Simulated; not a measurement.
# F6WNa, BLYP: a self-consistent calculation at fixed positions

Program: an electronic-structure code (development build), plane waves with its own PAW datasets. The cell is a known structure type with other elements put in, then strained and with its atoms displaced. It was generated, and needn't be a real material.

## Input

Lengths are in Å, energies in eV and positions fractional. Keys for the starting density, mixing and convergence are left out.

```yaml
crystal:
  lattice:
    - [-0.031581, 4.22134, 4.209634]
    - [4.190652, 0.028758, 4.149295]
    - [4.265056, 4.235406, -0.045646]
  atoms:
    - { symbol: F, position: [0.767274, 0.220108, 0.223718] }
    - { symbol: F, position: [0.243189, 0.750061, 0.223764] }
    - { symbol: F, position: [0.213821, 0.773472, 0.772165] }
    - { symbol: F, position: [0.752041, 0.196589, 0.821853] }
    - { symbol: F, position: [0.214725, 0.234765, 0.765224] }
    - { symbol: F, position: [0.796943, 0.809, 0.19372] }
    - { symbol: W, position: [0.988936, 0.051477, 0.985501] }
    - { symbol: Na, position: [0.506397, 0.49997, 0.487396] }
kpoints:
  mp_grid: { grid: [4, 4, 4], shift: [0.5, 0.0, 0.5] }
magnetization:
  spin_polarized: false
scf:
  occupations: { method: gaussian, width: 0.1874 }
  lower_state_search: "off"
hamiltonian:
  pseudopotentials: { kind: paw }
  xc: blyp
basis:
  ecutwfc: 420
```

## Result

- Free energy: -16766.5400 eV per cell, -2095.8175 eV per atom (its zero depends on the PAW datasets)
- Energy extrapolated to zero smearing: -16766.4640 eV per cell
- Valence electrons: 65
- k-points at the start of the run: 32
- Spin: not polarised

Electrons near each atom are the smooth valence density's integral over a sphere (radii in Å: F 0.96, W 1.40, Na 1.40). The spheres may overlap, only waves up to 11 Å⁻¹ are summed, and the values aren't ionic charges.

| Atom | Electrons |
|---|---|
| F 1 | 6.85 |
| F 2 | 6.69 |
| F 3 | 6.69 |
| F 4 | 6.86 |
| F 5 | 6.85 |
| F 6 | 6.80 |
| W 7 | 14.33 |
| Na 8 | 8.29 |

Long-wave Fourier components of the smooth valence density, as its integral over the cell times exp(-iG·r), in electrons:

| h k l | d, Å | Re | Im |
|---|---|---|---|
| 0 0 1 | 4.924 | 11.2 | 0.08 |
| 1 0 0 | 4.902 | 8.30 | 0.83 |
| 1 1 1 | 4.854 | 9.85 | -1.73 |
| 0 1 0 | 4.810 | 9.13 | -2.83 |
| 0 1 1 | 4.242 | 29.4 | -1.74 |
| 1 0 1 | 4.214 | 29.7 | 5.35 |
| 1 1 0 | 4.201 | 30.4 | 2.55 |
| 1 0 -1 | 3.023 | 4.23 | 1.84 |
| 1 1 2 | 3.005 | 4.48 | 1.10 |
| 2 1 1 | 2.981 | 4.42 | 1.20 |
| 1 -1 0 | 2.975 | 3.04 | 4.77 |
| 0 1 -1 | 2.970 | 5.28 | -3.69 |
| 1 2 1 | 2.948 | 3.81 | -0.22 |
| 0 1 2 | 2.579 | 1.66 | -2.36 |

This state isn't known to be the ground state.
